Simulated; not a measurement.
# SbRhIn5, PBE +U with spin-orbit coupling: a self-consistent calculation at fixed positions

Program: an electronic-structure code (development build), plane waves with its own PAW datasets. The cell is a known structure type with other elements put in, at an estimated volume. It was generated, and needn't be a real material.

## Input

Lengths are in Å, energies in eV and positions fractional. Keys for the starting density, mixing and convergence are left out.

```yaml
crystal:
  lattice:
    - [4.602995, 0.0, 0.0]
    - [0.0, 4.602995, 0.0]
    - [0.0, 0.0, 7.441841]
  atoms:
    - { symbol: Sb, position: [0.0, 0.0, 0.0] }
    - { symbol: Rh, position: [0.0, 0.0, 0.5], spin: 1, spin_axis: [0.0, 0.0, 1.0] }
    - { symbol: In, position: [0.5, 0.5, 0.0] }
    - { symbol: In, position: [0.0, 0.5, 0.3019] }
    - { symbol: In, position: [0.5, 0.0, 0.3019] }
    - { symbol: In, position: [0.0, 0.5, 0.6981] }
    - { symbol: In, position: [0.5, 0.0, 0.6981] }
kpoints:
  mp_grid: { grid: [4, 4, 3], shift: [0.0, 0.0, 0.0] }
magnetization:
  noncollinear: true
  spin_orbit: true
scf:
  occupations: { method: fermi_dirac }
hamiltonian:
  pseudopotentials: { kind: paw_fr }
  xc: pbe
  hubbard:
    projectors: all-electron-ortho-atomic
    sites: [{ species: Rh, l: d, u_eff: 0.7 }]
basis:
  ecutwfc: 420
```

## Result

- Free energy: -40889.9404 eV per cell, -5841.4201 eV per atom (its zero depends on the PAW datasets)
- Energy extrapolated to zero smearing: -40889.8793 eV per cell
- Valence electrons: 97
- k-points at the start of the run: 12
- Spin: spinor wavefunctions, with every site's spin moment under 0.01 μB

Electrons near each atom are the smooth valence density's integral over a sphere (radii in Å: Sb 1.40, Rh 1.40, In 1.40). The spheres may overlap, only waves up to 11 Å⁻¹ are summed, and the values aren't ionic charges.

| Atom | Electrons |
|---|---|
| Sb 1 | 13.01 |
| Rh 2 | 16.42 |
| In 3 | 11.46 |
| In 4 | 11.51 |
| In 5 | 11.51 |
| In 6 | 11.51 |
| In 7 | 11.51 |

Eigenvalues of the Hubbard occupation matrices (spin and orbital together):

- Rh 2 4d: 0.81 0.81 0.83 0.83 0.83 0.83 0.90 0.90 0.94 0.94

Long-wave Fourier components of the smooth valence density, as its integral over the cell times exp(-iG·r), in electrons:

| h k l | d, Å | Re | Im |
|---|---|---|---|
| 0 0 1 | 7.442 | -5.51 | 0.00 |
| 0 1 0 | 4.603 | 15.5 | 0.00 |
| 1 0 0 | 4.603 | 15.5 | 0.00 |
| 0 1 1 | 3.915 | -11.5 | 0.00 |
| 0 1 -1 | 3.915 | -11.5 | 0.00 |
| 1 0 1 | 3.915 | -11.5 | 0.00 |
| 1 0 -1 | 3.915 | -11.5 | 0.00 |
| 0 0 2 | 3.721 | 3.57 | 0.00 |
| 1 1 0 | 3.255 | -3.33 | 0.00 |
| 1 -1 0 | 3.255 | -3.33 | 0.00 |
| 1 1 1 | 2.982 | 15.2 | 0.00 |
| 1 1 -1 | 2.982 | 15.2 | 0.00 |
| 1 -1 1 | 2.982 | 15.2 | 0.00 |
| 1 -1 -1 | 2.982 | 15.2 | 0.00 |

This state isn't known to be the ground state.
